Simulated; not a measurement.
# N2PH5, PBEsol: a self-consistent calculation at fixed positions

Program: an electronic-structure code (development build), plane waves with its own PAW datasets. The system is an isolated atom, molecule or cluster in a periodic box.

## Input

Lengths are in Å, energies in eV and positions fractional. Keys for the starting density, mixing and convergence are left out.

```yaml
crystal:
  lattice:
    - [11.407034, 0.0, 0.0]
    - [0.0, 11.396018, 0.0]
    - [0.0, 0.0, 10.618947]
  atoms:
    - { symbol: "N", position: [0.545729462, 0.356742241, 0.515108953], spin: 0.3333 }
    - { symbol: P, position: [0.489682808, 0.477840306, 0.431515864], spin: 0.3333 }
    - { symbol: "N", position: [0.461355723, 0.572194802, 0.555016577], spin: 0.3333 }
    - { symbol: H, position: [0.624829821, 0.379587507, 0.544450536], spin: 0.0 }
    - { symbol: H, position: [0.499872131, 0.354141688, 0.599658197], spin: 0.0 }
    - { symbol: H, position: [0.597085793, 0.526522648, 0.400341803], spin: 0.0 }
    - { symbol: H, position: [0.375170179, 0.59826208, 0.555687249], spin: 0.0 }
    - { symbol: H, position: [0.514364118, 0.645858312, 0.544157684], spin: 0.0 }
kpoints:
  mp_grid: { grid: [1, 1, 1], shift: [0.0, 0.0, 0.0] }
magnetization:
  spin_polarized: true
scf:
  occupations: { method: gaussian, width: 0.1353 }
hamiltonian:
  pseudopotentials: { kind: paw }
  xc: pbesol
basis:
  ecutwfc: 420
total_charge: 1
```

## Result

- Free energy: -1569.6093 eV per cell, -196.2012 eV per atom (its zero depends on the PAW datasets)
- Energy extrapolated to zero smearing: -1569.5990 eV per cell
- Valence electrons: 19
- k-points at the start of the run: 1
- Spin: collinear
- Total spin moment of the cell: about 1.0 μB

Electrons near each atom are the smooth valence density's integral over a sphere (radii in Å: N 1.02, P 1.39, H 0.66). The spheres may overlap, only waves up to 11 Å⁻¹ are summed, and the values aren't ionic charges. The spin moments are the program's own, from other spheres that don't overlap.

| Atom | Electrons | Spin moment, μB |
|---|---|---|
| N 1 | 5.31 | 0.05 |
| P 2 | 5.45 | 0.06 |
| N 3 | 5.30 | 0.07 |
| H 4 | 0.99 | 0.01 |
| H 5 | 0.90 | 0.00 |
| H 6 | 0.75 | 0.02 |
| H 7 | 0.91 | 0.00 |
| H 8 | 0.89 | 0.00 |

Long-wave Fourier components of the smooth valence density, as its integral over the cell times exp(-iG·r), in electrons:

| h k l | d, Å | Re | Im |
|---|---|---|---|
| 1 0 0 | 11.407 | -17.4 | 0.56 |
| 0 1 0 | 11.396 | -14.8 | -2.32 |
| 0 0 1 | 10.619 | -17.1 | 1.04 |
| 1 1 0 | 8.062 | 15.7 | 2.08 |
| 1 -1 0 | 8.062 | 11.4 | -2.19 |
| 1 0 1 | 7.772 | 16.1 | -1.55 |
| 1 0 -1 | 7.772 | 15.1 | 0.43 |
| 0 1 1 | 7.769 | 12.9 | 1.80 |
| 0 1 -1 | 7.769 | 13.6 | 2.68 |
| 1 1 1 | 6.421 | -14.3 | -1.05 |
| 1 1 -1 | 6.421 | -14.0 | -2.91 |
| 1 -1 1 | 6.421 | -10.9 | 2.07 |
| 1 -1 -1 | 6.421 | -9.29 | 2.18 |
| 2 0 0 | 5.704 | 13.2 | -0.88 |

This state isn't known to be the ground state.
